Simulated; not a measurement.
# V2O2, PBE +U: a self-consistent calculation at fixed positions

Program: an electronic-structure code (development build), plane waves with its own PAW datasets. The cell is a known structure type with other elements put in, at an estimated volume. It was generated, and needn't be a real material.

## Input

Lengths are in Å, energies in eV and positions fractional. Keys for the starting density, mixing and convergence are left out.

```yaml
crystal:
  lattice:
    - [4.43257303, 2.21628651, 2.21628651]
    - [2.21628651, 4.43257303, 2.21628651]
    - [2.21628651, 2.21628651, 4.43257303]
  atoms:
    - { symbol: V, position: [0.0, 0.0, 0.0], spin: 2.1 }
    - { symbol: V, position: [0.5, 0.5, 0.5], spin: 2.1 }
    - { symbol: O, position: [0.25, 0.25, 0.25] }
    - { symbol: O, position: [0.75, 0.75, 0.75] }
  symmetry: { detect: false, time_reversal: true }
kpoints:
  mp_grid: { grid: [7, 7, 7], shift: [0.5, 0.5, 0.5] }
magnetization:
  spin_polarized: true
scf:
  occupations: { method: gaussian, width: 0.045 }
hamiltonian:
  pseudopotentials: { kind: paw }
  xc: pbe
  hubbard:
    projectors: all-electron-ortho-atomic
    sites: [{ species: V, l: d, u_eff: 2.39 }]
basis:
  ecutwfc: 420
```

## Result

- Free energy: -6958.9897 eV per cell, -1739.7474 eV per atom (its zero depends on the PAW datasets)
- Energy extrapolated to zero smearing: -6958.9897 eV per cell
- Valence electrons: 38
- k-points at the start of the run: 172
- Spin: collinear
- Total spin moment of the cell: about 0.0 μB

Electrons near each atom are the smooth valence density's integral over a sphere (radii in Å: V 1.40, O 0.95). The spheres may overlap, only waves up to 11 Å⁻¹ are summed, and the values aren't ionic charges. The spin moments are the program's own, from other spheres that don't overlap.

| Atom | Electrons | Spin moment, μB |
|---|---|---|
| V 1 | 12.14 | -2.27 |
| V 2 | 12.14 | 2.27 |
| O 3 | 5.71 | 0.00 |
| O 4 | 5.71 | 0.00 |

Long-wave Fourier components of the smooth valence density, as its integral over the cell times exp(-iG·r), in electrons:

| h k l | d, Å | Re | Im |
|---|---|---|---|
| 1 0 1 | 2.559 | 6.90 | 0.00 |
| 1 1 0 | 2.559 | 6.90 | 0.00 |
| 0 1 1 | 2.559 | 6.90 | 0.00 |
| 2 2 2 | 2.559 | 6.92 | 0.00 |
| 2 1 1 | 2.216 | 19.9 | 0.00 |
| 1 1 2 | 2.216 | 19.9 | 0.00 |
| 1 2 1 | 2.216 | 19.9 | 0.00 |
| 1 0 -1 | 1.567 | 12.2 | 0.00 |
| 1 -1 0 | 1.567 | 12.2 | 0.00 |
| 0 1 -1 | 1.567 | 12.2 | 0.00 |
| 2 3 3 | 1.567 | 12.2 | 0.00 |
| 3 2 3 | 1.567 | 12.2 | 0.00 |
| 3 3 2 | 1.567 | 12.2 | 0.00 |
| 2 0 0 | 1.337 | 3.28 | 0.00 |

This state isn't known to be the ground state.
